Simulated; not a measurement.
# Si2Se2Zr2, PBE: a self-consistent calculation at fixed positions

Program: an electronic-structure code (development build), plane waves with its own PAW datasets. The cell is strained, with displaced atoms. It was generated, and needn't be a real material.

## Input

Lengths are in Å, energies in eV and positions fractional. Keys for the starting density, mixing and convergence are left out.

```yaml
crystal:
  lattice:
    - [3.734998, -0.083355, 0.009482]
    - [-0.083355, 3.6119, -0.059634]
    - [0.021872, -0.137566, 8.357292]
  atoms:
    - { symbol: Si, position: [0.972595, 0.013424, 0.987475] }
    - { symbol: Si, position: [0.505191, 0.503708, 0.006826] }
    - { symbol: Se, position: [0.506824, 0.015788, 0.633357] }
    - { symbol: Se, position: [0.995522, 0.475257, 0.378831] }
    - { symbol: Zr, position: [0.533842, 0.01353, 0.26249] }
    - { symbol: Zr, position: [0.985744, 0.501805, 0.737319] }
kpoints:
  mp_grid: { grid: [5, 5, 2], shift: [0.0, 0.0, 0.0] }
magnetization:
  spin_polarized: false
scf:
  occupations: { method: fermi_dirac, width: 0.0152 }
  lower_state_search: "off"
hamiltonian:
  pseudopotentials: { kind: paw }
  xc: pbe
basis:
  ecutwfc: 420
```

## Result

- Free energy: -20583.3353 eV per cell, -3430.5559 eV per atom (its zero depends on the PAW datasets)
- Energy extrapolated to zero smearing: -20583.3334 eV per cell
- Valence electrons: 64
- k-points at the start of the run: 26
- Spin: not polarised

Electrons near each atom are the smooth valence density's integral over a sphere (radii in Å: Si 1.40, Se 1.40, Zr 1.40). The spheres may overlap, only waves up to 11 Å⁻¹ are summed, and the values aren't ionic charges.

| Atom | Electrons |
|---|---|
| Si 1 | 3.46 |
| Si 2 | 3.46 |
| Se 3 | 15.22 |
| Se 4 | 15.22 |
| Zr 5 | 10.07 |
| Zr 6 | 10.11 |

Long-wave Fourier components of the smooth valence density, as the integral over the cell of the density times exp(-iG·r), in electrons:

| h k l | d, Å | Re | Im |
|---|---|---|---|
| 0 0 1 | 8.354 | -15.9 | 0.93 |
| 0 0 2 | 4.177 | -12.4 | 0.19 |
| 1 0 0 | 3.732 | 0.13 | 3.51 |
| 0 1 0 | 3.608 | 0.04 | -3.73 |
| 1 0 1 | 3.413 | -0.02 | -3.75 |
| 1 0 -1 | 3.402 | -1.35 | 2.94 |
| 0 1 -1 | 3.352 | 1.60 | -1.46 |
| 0 1 1 | 3.273 | -0.44 | 5.63 |
| 1 0 2 | 2.789 | 1.49 | 17.9 |
| 0 0 3 | 2.785 | 19.1 | -1.67 |
| 1 0 -2 | 2.777 | 1.42 | -20.7 |
| 0 1 -2 | 2.776 | -2.24 | 19.0 |
| 0 1 2 | 2.687 | -0.85 | -17.9 |
| 1 -1 0 | 2.655 | -28.6 | 1.02 |

This state isn't known to be the ground state.
